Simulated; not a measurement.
# O2Os4, PBE +U: a self-consistent calculation at fixed positions

Program: an electronic-structure code (development build), plane waves with its own PAW datasets. The cell is a known structure type with other elements put in, at an estimated volume. It was generated, and needn't be a real material.

## Input

Lengths are in Å, energies in eV and positions fractional. Keys for the starting density, mixing and convergence are left out.

```yaml
crystal:
  lattice:
    - [2.81341664, 4.87298091, 0.0]
    - [-1.40670832, 2.43649046, 0.0]
    - [0.0, 0.0, 4.5250949]
  atoms:
    - { symbol: O, position: [0.0, 0.0, 0.0] }
    - { symbol: O, position: [0.5, 0.0, 0.0] }
    - { symbol: Os, position: [0.16665, 0.3334, 0.25] }
    - { symbol: Os, position: [0.66665, 0.3334, 0.25] }
    - { symbol: Os, position: [0.33335, 0.6666, 0.75] }
    - { symbol: Os, position: [0.83335, 0.6666, 0.75] }
kpoints:
  mp_grid: { grid: [4, 7, 4], shift: [0.5, 0.0, 0.0] }
magnetization:
  spin_polarized: false
scf:
  occupations: { method: methfessel_paxton, width: 0.0875 }
hamiltonian:
  pseudopotentials: { kind: paw }
  xc: pbe
  hubbard:
    projectors: all-electron-ortho-atomic
    sites: [{ species: Os, l: d, u_eff: 1.71 }]
total_charge: 1
basis:
  ecutwfc: 420
```

## Result

- Free energy: -46676.5738 eV per cell, -7779.4290 eV per atom (its zero depends on the PAW datasets)
- Energy extrapolated to zero smearing: -46676.5730 eV per cell
- Valence electrons: 75
- k-points at the start of the run: 56
- Spin: not polarised

Electrons near each atom are the smooth valence density's integral over a sphere (radii in Å: O 0.95, Os 1.40). The spheres may overlap, only waves up to 11 Å⁻¹ are summed, and the values aren't ionic charges.

| Atom | Electrons |
|---|---|
| O 1 | 6.13 |
| O 2 | 6.13 |
| Os 3 | 15.44 |
| Os 4 | 15.44 |
| Os 5 | 15.44 |
| Os 6 | 15.44 |

Eigenvalues of the Hubbard occupation matrices (for one spin):

- Os 3 5d: 0.50 0.50 0.72 0.82 0.83
- Os 4 5d: 0.50 0.50 0.72 0.82 0.83
- Os 5 5d: 0.50 0.50 0.72 0.82 0.83
- Os 6 5d: 0.50 0.50 0.72 0.82 0.83

Long-wave Fourier components of the smooth valence density, as its integral over the cell times exp(-iG·r), in electrons:

| h k l | d, Å | Re | Im |
|---|---|---|---|
| 0 0 1 | 4.525 | 9.93 | 0.00 |
| 2 1 0 | 2.437 | -6.79 | 0.00 |
| 0 1 0 | 2.437 | -6.81 | 0.00 |
| 2 0 0 | 2.437 | -6.79 | 0.00 |
| 0 0 2 | 2.263 | -18.4 | 0.00 |
| 2 1 1 | 2.145 | 26.4 | 0.00 |
| 2 1 -1 | 2.145 | -13.7 | 0.00 |
| 0 1 1 | 2.145 | -13.7 | 0.00 |
| 0 1 -1 | 2.145 | 26.4 | 0.00 |
| 2 0 1 | 2.145 | -13.7 | 0.00 |
| 2 0 -1 | 2.145 | 26.4 | 0.00 |
| 2 1 2 | 1.658 | 11.6 | 0.00 |
| 2 1 -2 | 1.658 | 11.3 | 0.00 |
| 0 1 2 | 1.658 | 11.3 | 0.00 |

This state isn't known to be the ground state.
